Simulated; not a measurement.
# CeCo2Si2, revPBE with spin-orbit coupling: a self-consistent calculation at fixed positions

Program: an electronic-structure code (development build), plane waves with its own PAW datasets. The cell is a known structure type with other elements put in, at an estimated volume. It was generated, and needn't be a real material.

## Input

Lengths are in Å, energies in eV and positions fractional. Keys for the starting density, mixing and convergence are left out.

```yaml
crystal:
  lattice:
    - [0.0, 4.03429081, 0.0]
    - [4.03429081, 0.0, 0.0]
    - [2.01714591, 2.01714591, -4.93328998]
  atoms:
    - { symbol: Ce, position: [0.0, 0.0, 0.0], spin: 1, spin_axis: [0.35397, 0.35397, -0.86569] }
    - { symbol: Co, position: [0.75, 0.25, 0.5], spin: 3, spin_axis: [0.35397, 0.35397, -0.86569] }
    - { symbol: Co, position: [0.25, 0.75, 0.5], spin: 3, spin_axis: [0.35397, 0.35397, -0.86569] }
    - { symbol: Si, position: [0.375, 0.375, 0.25] }
    - { symbol: Si, position: [0.625, 0.625, 0.75] }
kpoints:
  mp_grid: { grid: [5, 5, 4], shift: [0.0, 0.0, 0.0] }
magnetization:
  noncollinear: true
  spin_orbit: true
scf:
  occupations: { method: methfessel_paxton, width: 0.0537 }
hamiltonian:
  pseudopotentials: { kind: paw_fr }
  xc: revpbe
basis:
  ecutwfc: 420
```

## Result

- Free energy: -18127.8612 eV per cell, -3625.5722 eV per atom (its zero depends on the PAW datasets)
- Energy extrapolated to zero smearing: -18127.8615 eV per cell
- Valence electrons: 54
- k-points at the start of the run: 33
- Spin: spinor wavefunctions
- Total spin moment of the cell: about (0.3, 0.3, -0.1) μB

Electrons near each atom are the smooth valence density's integral over a sphere (radii in Å: Ce 1.40, Co 1.39, Si 1.40). The spheres may overlap, only waves up to 11 Å⁻¹ are summed, and the values aren't ionic charges. The spin moments are the program's own, under a smooth weight round each atom that overlaps its neighbours', so an atom can show some of a neighbour's spin and they needn't add up to the total.

| Atom | Electrons | Spin moment (x, y, z), μB |
|---|---|---|
| Ce 1 | 9.34 | -0.07, -0.07, -0.12 |
| Co 2 | 16.78 | 0.20, 0.20, 0.03 |
| Co 3 | 16.78 | 0.20, 0.20, 0.03 |
| Si 4 | 3.65 | 0.00, 0.00, 0.00 |
| Si 5 | 3.65 | 0.00, 0.00, 0.00 |

Long-wave Fourier components of the smooth valence density, as its integral over the cell times exp(-iG·r), in electrons:

| h k l | d, Å | Re | Im |
|---|---|---|---|
| 0 0 1 | 4.933 | -22.0 | 0.00 |
| 0 1 1 | 3.734 | 3.74 | 0.00 |
| 1 0 1 | 3.734 | 3.74 | 0.00 |
| 0 1 0 | 3.734 | 3.74 | 0.00 |
| 1 0 0 | 3.734 | 3.74 | 0.00 |
| 1 -1 0 | 2.853 | -18.7 | 0.00 |
| 1 1 1 | 2.853 | -18.7 | 0.00 |
| 0 1 2 | 2.549 | 4.09 | 0.00 |
| 1 0 2 | 2.549 | 4.09 | 0.00 |
| 0 1 -1 | 2.549 | 4.09 | 0.00 |
| 1 0 -1 | 2.549 | 4.09 | 0.00 |
| 1 1 2 | 2.470 | 25.4 | 0.00 |
| 1 -1 1 | 2.470 | 25.4 | 0.00 |
| 1 -1 -1 | 2.470 | 25.4 | 0.00 |

This state isn't known to be the ground state. An open f shell has many self-consistent states, and a run often ends in a higher one.
